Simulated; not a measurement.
# C2V6P2, PBEsol: a self-consistent calculation at fixed positions

Program: an electronic-structure code (development build), plane waves with its own PAW datasets. The cell is a known structure type with other elements put in, then strained and with its atoms displaced. It was generated, and needn't be a real material.

## Input

Lengths are in Å, energies in eV and positions fractional. Keys for the starting density, mixing and convergence are left out.

```yaml
crystal:
  lattice:
    - [3.174309, -0.023931, 0.02053]
    - [1.625943, -5.047921, 0.017966]
    - [-0.05053, 0.011694, -7.727679]
  atoms:
    - { symbol: C, position: [0.538428, 0.967493, 0.992617] }
    - { symbol: C, position: [0.454315, 0.006794, 0.498985] }
    - { symbol: V, position: [0.111042, 0.735471, 0.934755] }
    - { symbol: V, position: [0.842211, 0.269182, 0.430498] }
    - { symbol: V, position: [0.84894, 0.304898, 0.042082] }
    - { symbol: V, position: [0.124071, 0.752717, 0.543696] }
    - { symbol: P, position: [0.7099, 0.494677, 0.772962] }
    - { symbol: P, position: [0.248889, 0.523464, 0.212957] }
    - { symbol: V, position: [0.482306, 0.090188, 0.735062] }
    - { symbol: V, position: [0.536355, 0.897629, 0.266622] }
kpoints:
  mp_grid: { grid: [6, 4, 3], shift: [0.5, 0.5, 0.0] }
magnetization:
  spin_polarized: false
scf:
  occupations: { method: gaussian, width: 0.0887 }
  lower_state_search: "off"
hamiltonian:
  pseudopotentials: { kind: paw }
  xc: pbesol
basis:
  ecutwfc: 420
```

## Result

- Free energy: -19290.1522 eV per cell, -1929.0152 eV per atom (its zero depends on the PAW datasets)
- Energy extrapolated to zero smearing: -19290.1368 eV per cell
- Valence electrons: 96
- k-points at the start of the run: 36
- Spin: not polarised

Electrons near each atom are the smooth valence density's integral over a sphere (radii in Å: C 1.06, V 1.40, P 1.39). The spheres may overlap, only waves up to 11 Å⁻¹ are summed, and the values aren't ionic charges.

| Atom | Electrons |
|---|---|
| C 1 | 3.88 |
| C 2 | 4.21 |
| V 3 | 12.93 |
| V 4 | 12.35 |
| V 5 | 12.55 |
| V 6 | 12.50 |
| P 7 | 4.97 |
| P 8 | 5.01 |
| V 9 | 12.67 |
| V 10 | 12.67 |

Long-wave Fourier components of the smooth valence density, as the integral over the cell of the density times exp(-iG·r), in electrons:

| h k l | d, Å | Re | Im |
|---|---|---|---|
| 0 0 1 | 7.727 | -0.60 | 0.05 |
| 0 1 0 | 5.035 | 11.8 | 2.30 |
| 0 1 -1 | 4.224 | -4.55 | -1.47 |
| 0 1 1 | 4.213 | -7.76 | 1.71 |
| 0 0 2 | 3.864 | 11.4 | 4.70 |
| 0 1 -2 | 3.070 | -7.85 | -0.26 |
| 0 1 2 | 3.061 | -10.2 | 1.04 |
| 1 1 0 | 3.040 | 2.94 | 0.36 |
| 1 0 0 | 3.014 | 0.37 | 3.38 |
| 1 1 -1 | 2.842 | 10.8 | -0.11 |
| 1 0 -1 | 2.819 | -5.49 | 1.58 |
| 1 1 1 | 2.817 | -12.7 | -0.38 |
| 1 0 1 | 2.797 | 9.90 | 2.12 |
| 0 0 3 | 2.576 | 3.70 | 0.00 |

This state isn't known to be the ground state.
